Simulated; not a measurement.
# Sn2Hf4, r2SCAN: a self-consistent calculation at fixed positions

Program: an electronic-structure code (development build), plane waves with its own PAW datasets. The cell is a known structure type with other elements put in, then strained and with its atoms displaced. It was generated, and needn't be a real material.

## Input

Lengths are in Å, energies in eV and positions fractional. Keys for the starting density, mixing and convergence are left out.

```yaml
crystal:
  lattice:
    - [0.208075, -0.053144, 5.509116]
    - [3.59161, -3.498285, 2.919608]
    - [3.319145, 3.433894, -2.656665]
  atoms:
    - { symbol: Sn, position: [0.253701, 0.992227, 0.011573] }
    - { symbol: Sn, position: [0.751591, 0.001051, 0.00954] }
    - { symbol: Hf, position: [0.655056, 0.49652, 0.811755] }
    - { symbol: Hf, position: [0.154733, 0.180379, 0.505296] }
    - { symbol: Hf, position: [0.325844, 0.504073, 0.172186] }
    - { symbol: Hf, position: [0.827361, 0.818537, 0.488383] }
kpoints:
  mp_grid: { grid: [4, 4, 4], shift: [0.5, 0.0, 0.5] }
magnetization:
  spin_polarized: false
scf:
  occupations: { method: cold, width: 0.2482 }
  lower_state_search: "off"
hamiltonian:
  pseudopotentials: { kind: paw }
  xc: r2scan
basis:
  ecutwfc: 500
```

## Result

- Free energy: -75010.8709 eV per cell, -12501.8118 eV per atom (its zero depends on the PAW datasets)
- Energy extrapolated to zero smearing: -75010.8817 eV per cell
- Valence electrons: 132
- k-points at the start of the run: 32
- Spin: not polarised

Electrons near each atom are the smooth valence density's integral over a sphere (radii in Å: Sn 1.40, Hf 1.40). The spheres may overlap, only waves up to 11 Å⁻¹ are summed, and the values aren't ionic charges.

| Atom | Electrons |
|---|---|
| Sn 1 | 12.77 |
| Sn 2 | 12.77 |
| Hf 3 | 23.85 |
| Hf 4 | 23.88 |
| Hf 5 | 23.89 |
| Hf 6 | 23.89 |

Long-wave Fourier components of the smooth valence density, as its integral over the cell times exp(-iG·r), in electrons:

| h k l | d, Å | Re | Im |
|---|---|---|---|
| 0 1 0 | 4.913 | -3.24 | 0.62 |
| 0 0 1 | 4.827 | -3.12 | -1.41 |
| 1 1 0 | 4.465 | -0.78 | -0.10 |
| 1 1 -1 | 4.333 | -0.53 | 0.74 |
| 1 0 0 | 4.256 | 0.07 | -0.07 |
| 1 0 -1 | 4.148 | 0.02 | -0.63 |
| 0 1 1 | 3.447 | -10.9 | -1.90 |
| 0 1 -1 | 3.439 | -16.3 | 2.77 |
| 1 2 0 | 2.796 | -49.9 | -3.07 |
| 1 2 -1 | 2.760 | 50.3 | 1.56 |
| 2 1 -1 | 2.748 | 49.7 | 4.50 |
| 1 1 1 | 2.743 | 51.8 | 5.04 |
| 1 0 1 | 2.690 | -46.8 | -4.63 |
| 1 1 -2 | 2.652 | -45.6 | 1.12 |

This state isn't known to be the ground state.
